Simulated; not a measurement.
# F6CsYK2, a composed functional: a self-consistent calculation at fixed positions

Program: an electronic-structure code (development build), plane waves with its own PAW datasets. The cell is a known structure type with other elements put in, at an estimated volume. It was generated, and needn't be a real material.

## Input

Lengths are in Å, energies in eV and positions fractional. Keys for the starting density, mixing and convergence are left out.

```yaml
crystal:
  lattice:
    - [0.0, 4.682851, 4.682851]
    - [4.682851, 0.0, 4.682851]
    - [4.682851, 4.682851, 0.0]
  atoms:
    - { symbol: F, position: [0.775, 0.225, 0.225] }
    - { symbol: F, position: [0.225, 0.775, 0.225] }
    - { symbol: F, position: [0.225, 0.775, 0.775] }
    - { symbol: F, position: [0.775, 0.225, 0.775] }
    - { symbol: F, position: [0.225, 0.225, 0.775] }
    - { symbol: F, position: [0.775, 0.775, 0.225] }
    - { symbol: Cs, position: [0.5, 0.5, 0.5] }
    - { symbol: "Y", position: [0.0, 0.0, 0.0] }
    - { symbol: K, position: [0.25, 0.25, 0.25] }
    - { symbol: K, position: [0.75, 0.75, 0.75] }
kpoints:
  mp_grid: { grid: [4, 4, 4], shift: [0.0, 0.0, 0.0] }
magnetization:
  spin_polarized: false
scf:
  occupations: { method: fermi_dirac }
  lower_state_search: "off"
hamiltonian:
  pseudopotentials: { kind: paw }
  xc: { exchange: { rpbe: 0.56, pbe: 0.44 }, correlation: pbe }
basis:
  ecutwfc: 420
```

## Result

- Free energy: -17480.5300 eV per cell, -1748.0530 eV per atom (its zero depends on the PAW datasets)
- Energy extrapolated to zero smearing: -17480.5300 eV per cell
- Valence electrons: 80
- k-points at the start of the run: 8
- Spin: not polarised

Electrons near each atom are the smooth valence density's integral over a sphere (radii in Å: F 0.96, Cs 1.40, Y 1.40, K 1.40). The spheres may overlap, only waves up to 11 Å⁻¹ are summed, and the values aren't ionic charges.

| Atom | Electrons |
|---|---|
| F 1 | 6.74 |
| F 2 | 6.74 |
| F 3 | 6.74 |
| F 4 | 6.74 |
| F 5 | 6.74 |
| F 6 | 6.74 |
| Cs 7 | 6.85 |
| Y 8 | 9.37 |
| K 9 | 7.76 |
| K 10 | 7.76 |

Long-wave Fourier components of the smooth valence density, as its integral over the cell times exp(-iG·r), in electrons:

| h k l | d, Å | Re | Im |
|---|---|---|---|
| 0 1 0 | 5.407 | 8.20 | 0.00 |
| 1 0 0 | 5.407 | 8.20 | 0.00 |
| 1 1 1 | 5.407 | 8.20 | 0.00 |
| 0 0 1 | 5.407 | 8.20 | 0.00 |
| 0 1 1 | 4.683 | 13.5 | 0.00 |
| 1 0 1 | 4.683 | 13.5 | 0.00 |
| 1 1 0 | 4.683 | 13.5 | 0.00 |
| 1 2 1 | 3.311 | 9.94 | 0.00 |
| 1 -1 0 | 3.311 | 9.94 | 0.00 |
| 2 1 1 | 3.311 | 9.94 | 0.00 |
| 0 1 -1 | 3.311 | 9.94 | 0.00 |
| 1 0 -1 | 3.311 | 9.94 | 0.00 |
| 1 1 2 | 3.311 | 9.94 | 0.00 |
| 0 1 2 | 2.824 | 0.78 | 0.00 |

This state isn't known to be the ground state.
